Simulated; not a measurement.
# Pd2CeGa3, PBE: a self-consistent calculation at fixed positions

Program: an electronic-structure code (development build), plane waves with its own PAW datasets. The cell is strained, with displaced atoms. It was generated, and needn't be a real material.

## Input

Lengths are in Å, energies in eV and positions fractional. Keys for the starting density, mixing and convergence are left out.

```yaml
crystal:
  lattice:
    - [5.435092, -0.098324, 0.135211]
    - [-2.802697, 4.76408, -0.117171]
    - [0.10658, -0.045114, 4.342324]
  atoms:
    - { symbol: Pd, position: [0.335662, 0.666069, 0.996186] }
    - { symbol: Pd, position: [0.65045, 0.316047, 0.000189] }
    - { symbol: Ce, position: [0.998364, 4.1e-05, 0.043695] }
    - { symbol: Ga, position: [0.49907, 0.005263, 0.492585] }
    - { symbol: Ga, position: [0.500415, 0.51282, 0.506125] }
    - { symbol: Ga, position: [0.985914, 0.504668, 0.497516] }
kpoints:
  mp_grid: { grid: [4, 4, 4], shift: [0.0, 0.5, 0.0] }
magnetization:
  spin_polarized: true
scf:
  occupations: { method: methfessel_paxton, width: 0.0937 }
hamiltonian:
  pseudopotentials: { kind: paw }
  xc: pbe
basis:
  ecutwfc: 420
```

## Result

- Free energy: -31874.4274 eV per cell, -5312.4046 eV per atom (its zero depends on the PAW datasets)
- Energy extrapolated to zero smearing: -31874.4282 eV per cell
- Valence electrons: 87
- k-points at the start of the run: 32
- Spin: collinear
- Total spin moment of the cell: about 0.6 μB

Electrons near each atom are the smooth valence density's integral over a sphere (radii in Å: Pd 1.40, Ce 1.40, Ga 1.40). The spheres may overlap, only waves up to 11 Å⁻¹ are summed, and the values aren't ionic charges. The spin moments are the program's own, from other spheres that don't overlap.

| Atom | Electrons | Spin moment, μB |
|---|---|---|
| Pd 1 | 17.39 | -0.02 |
| Pd 2 | 17.40 | -0.02 |
| Ce 3 | 9.25 | 0.60 |
| Ga 4 | 12.18 | 0.00 |
| Ga 5 | 12.15 | 0.00 |
| Ga 6 | 12.17 | -0.01 |

Long-wave Fourier components of the smooth valence density, as its integral over the cell times exp(-iG·r), in electrons:

| h k l | d, Å | Re | Im |
|---|---|---|---|
| 1 -1 0 | 4.777 | -17.9 | -0.60 |
| 0 1 0 | 4.712 | -16.7 | 0.09 |
| 1 0 0 | 4.633 | -19.6 | 0.30 |
| 0 0 1 | 4.338 | 3.96 | -1.91 |
| 1 -1 1 | 3.299 | 1.86 | 0.34 |
| 0 1 -1 | 3.223 | 3.44 | 0.82 |
| 1 0 1 | 3.218 | 1.10 | -2.94 |
| 0 1 1 | 3.161 | 2.74 | -3.49 |
| 1 -1 -1 | 3.130 | 2.29 | 1.46 |
| 1 0 -1 | 3.117 | 0.42 | 0.20 |
| 1 -2 0 | 2.761 | 16.8 | -2.20 |
| 2 -1 0 | 2.714 | 16.6 | -1.29 |
| 1 1 0 | 2.678 | 15.9 | 1.16 |
| 2 -2 0 | 2.389 | 16.5 | 3.97 |

This state isn't known to be the ground state. An open f shell has many self-consistent states, and a run often ends in a higher one.
